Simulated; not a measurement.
# AgTe4SnRb2, a composed functional: a self-consistent calculation at fixed positions

Program: an electronic-structure code (development build), plane waves with its own PAW datasets. The cell is a known structure type with other elements put in, at an estimated volume. It was generated, and needn't be a real material.

## Input

Lengths are in Å, energies in eV and positions fractional. Keys for the starting density, mixing and convergence are left out.

```yaml
crystal:
  lattice:
    - [-4.410149, 4.410149, 3.699273]
    - [4.410149, -4.410149, 3.699273]
    - [4.410149, 4.410149, -3.699273]
  atoms:
    - { symbol: Ag, position: [0.0, 0.0, 0.0] }
    - { symbol: Te, position: [0.4297, 0.4297, 0.3422] }
    - { symbol: Te, position: [0.5703, 0.9125, 0.0] }
    - { symbol: Te, position: [0.0875, 0.0875, 0.6578] }
    - { symbol: Te, position: [0.9125, 0.5703, 0.0] }
    - { symbol: Sn, position: [0.5, 0.5, 0.0] }
    - { symbol: Rb, position: [0.0, 0.5, 0.5] }
    - { symbol: Rb, position: [0.5, 0.0, 0.5] }
kpoints:
  mp_grid: { grid: [3, 3, 3], shift: [0.5, 0.5, 0.5] }
magnetization:
  spin_polarized: false
scf:
  occupations: { method: fermi_dirac }
  lower_state_search: "off"
hamiltonian:
  pseudopotentials: { kind: paw }
  xc: { exchange: r2scan, correlation: pbe }
basis:
  ecutwfc: 500
```

## Result

- Free energy: -48179.7048 eV per cell, -6022.4631 eV per atom (its zero depends on the PAW datasets)
- Energy extrapolated to zero smearing: -48179.5942 eV per cell
- Valence electrons: 115
- k-points at the start of the run: 6
- Spin: not polarised

Electrons near each atom are the smooth valence density's integral over a sphere (radii in Å: Ag 1.40, Te 1.40, Sn 1.40, Rb 1.40). The spheres may overlap, only waves up to 11 Å⁻¹ are summed, and the values aren't ionic charges.

| Atom | Electrons |
|---|---|
| Ag 1 | 17.95 |
| Te 2 | 14.11 |
| Te 3 | 14.11 |
| Te 4 | 14.11 |
| Te 5 | 14.11 |
| Sn 6 | 12.15 |
| Rb 7 | 7.48 |
| Rb 8 | 7.48 |

Long-wave Fourier components of the smooth valence density, as its integral over the cell times exp(-iG·r), in electrons:

| h k l | d, Å | Re | Im |
|---|---|---|---|
| 0 0 1 | 6.237 | 27.3 | 0.00 |
| 1 -1 0 | 6.237 | 27.3 | 0.00 |
| 0 1 0 | 5.668 | 3.82 | 0.00 |
| 0 1 -1 | 5.668 | 3.82 | 0.00 |
| 1 0 0 | 5.668 | 3.82 | 0.00 |
| 1 0 -1 | 5.668 | 3.82 | 0.00 |
| 1 -1 1 | 4.410 | 11.1 | 0.00 |
| 1 -1 -1 | 4.410 | 11.1 | 0.00 |
| 1 1 -1 | 3.699 | -9.88 | 0.00 |
| 0 1 1 | 3.481 | 5.43 | 31.1 |
| 0 1 -2 | 3.481 | 5.43 | 31.1 |
| 1 0 1 | 3.481 | 5.43 | 31.1 |
| 1 0 -2 | 3.481 | 5.43 | 31.1 |
| 1 -2 0 | 3.481 | 5.43 | 31.1 |

This state isn't known to be the ground state.
